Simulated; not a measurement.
# F14I2, a composed functional: a self-consistent calculation at fixed positions

Program: an electronic-structure code (development build), plane waves with its own PAW datasets. The cell is strained, with displaced atoms. It was generated, and needn't be a real material.

## Input

Lengths are in Å, energies in eV and positions fractional. Keys for the starting density, mixing and convergence are left out.

```yaml
crystal:
  lattice:
    - [-8.431484, -0.024683, 0.061974]
    - [-0.034294, -4.43086, 3.042113]
    - [-0.009244, 4.381566, 2.970901]
  atoms:
    - { symbol: F, position: [0.924824, 0.184269, 0.335908] }
    - { symbol: F, position: [0.058061, 0.344809, 0.151796] }
    - { symbol: F, position: [0.559721, 0.684368, 0.856335] }
    - { symbol: F, position: [0.424979, 0.849963, 0.677983] }
    - { symbol: I, position: [0.991669, 0.998942, 0.015816] }
    - { symbol: I, position: [0.512108, 0.473882, 0.481227] }
    - { symbol: F, position: [0.163826, 0.916167, 0.164158] }
    - { symbol: F, position: [0.841638, 0.157079, 0.908905] }
    - { symbol: F, position: [0.331373, 0.43016, 0.677219] }
    - { symbol: F, position: [0.66218, 0.66887, 0.415762] }
    - { symbol: F, position: [0.000156, 0.301401, 0.305486] }
    - { symbol: F, position: [0.509971, 0.806917, 0.803683] }
    - { symbol: F, position: [0.883846, 0.933524, 0.270395] }
    - { symbol: F, position: [0.113979, 0.262006, 0.932164] }
    - { symbol: F, position: [0.605436, 0.434712, 0.76149] }
    - { symbol: F, position: [0.378773, 0.756328, 0.428255] }
kpoints:
  mp_grid: { grid: [2, 4, 4], shift: [0.5, 0.5, 0.0] }
magnetization:
  spin_polarized: false
scf:
  occupations: { method: fermi_dirac }
  lower_state_search: "off"
hamiltonian:
  pseudopotentials: { kind: paw }
  xc: { exchange: r2scan, correlation: pbe }
basis:
  ecutwfc: 500
```

## Result

- Free energy: -26235.9261 eV per cell, -1639.7454 eV per atom (its zero depends on the PAW datasets)
- Energy extrapolated to zero smearing: -26235.8928 eV per cell
- Valence electrons: 132
- k-points at the start of the run: 16
- Spin: not polarised

Electrons near each atom are the smooth valence density's integral over a sphere (radii in Å: F 0.96, I 1.40). The spheres may overlap, only waves up to 11 Å⁻¹ are summed, and the values aren't ionic charges.

| Atom | Electrons |
|---|---|
| F 1 | 9.58 |
| F 2 | 9.37 |
| F 3 | 9.84 |
| F 4 | 8.69 |
| I 5 | 18.67 |
| I 6 | 17.01 |
| F 7 | 6.91 |
| F 8 | 6.95 |
| F 9 | 6.83 |
| F 10 | 6.91 |
| F 11 | 10.62 |
| F 12 | 10.71 |
| F 13 | 7.39 |
| F 14 | 7.65 |
| F 15 | 7.43 |
| F 16 | 7.28 |

Long-wave Fourier components of the smooth valence density, as its integral over the cell times exp(-iG·r), in electrons:

| h k l | d, Å | Re | Im |
|---|---|---|---|
| 1 0 0 | 8.431 | 0.22 | 1.69 |
| 0 1 0 | 5.004 | 0.39 | -1.31 |
| 0 0 1 | 4.929 | 1.43 | -2.31 |
| 0 1 -1 | 4.406 | 36.4 | 1.33 |
| 1 1 0 | 4.332 | 37.1 | -35.1 |
| 1 -1 0 | 4.275 | 35.2 | 36.4 |
| 1 0 1 | 4.271 | 37.8 | -37.3 |
| 1 0 -1 | 4.239 | 34.9 | 35.6 |
| 2 0 0 | 4.215 | 43.9 | 0.47 |
| 1 1 -1 | 3.914 | -1.70 | 1.80 |
| 1 -1 1 | 3.896 | 1.34 | 2.78 |
| 2 1 0 | 3.248 | -2.20 | 14.6 |
| 2 0 1 | 3.218 | 4.49 | -15.1 |
| 2 -1 0 | 3.200 | 0.78 | 20.3 |

This state isn't known to be the ground state.
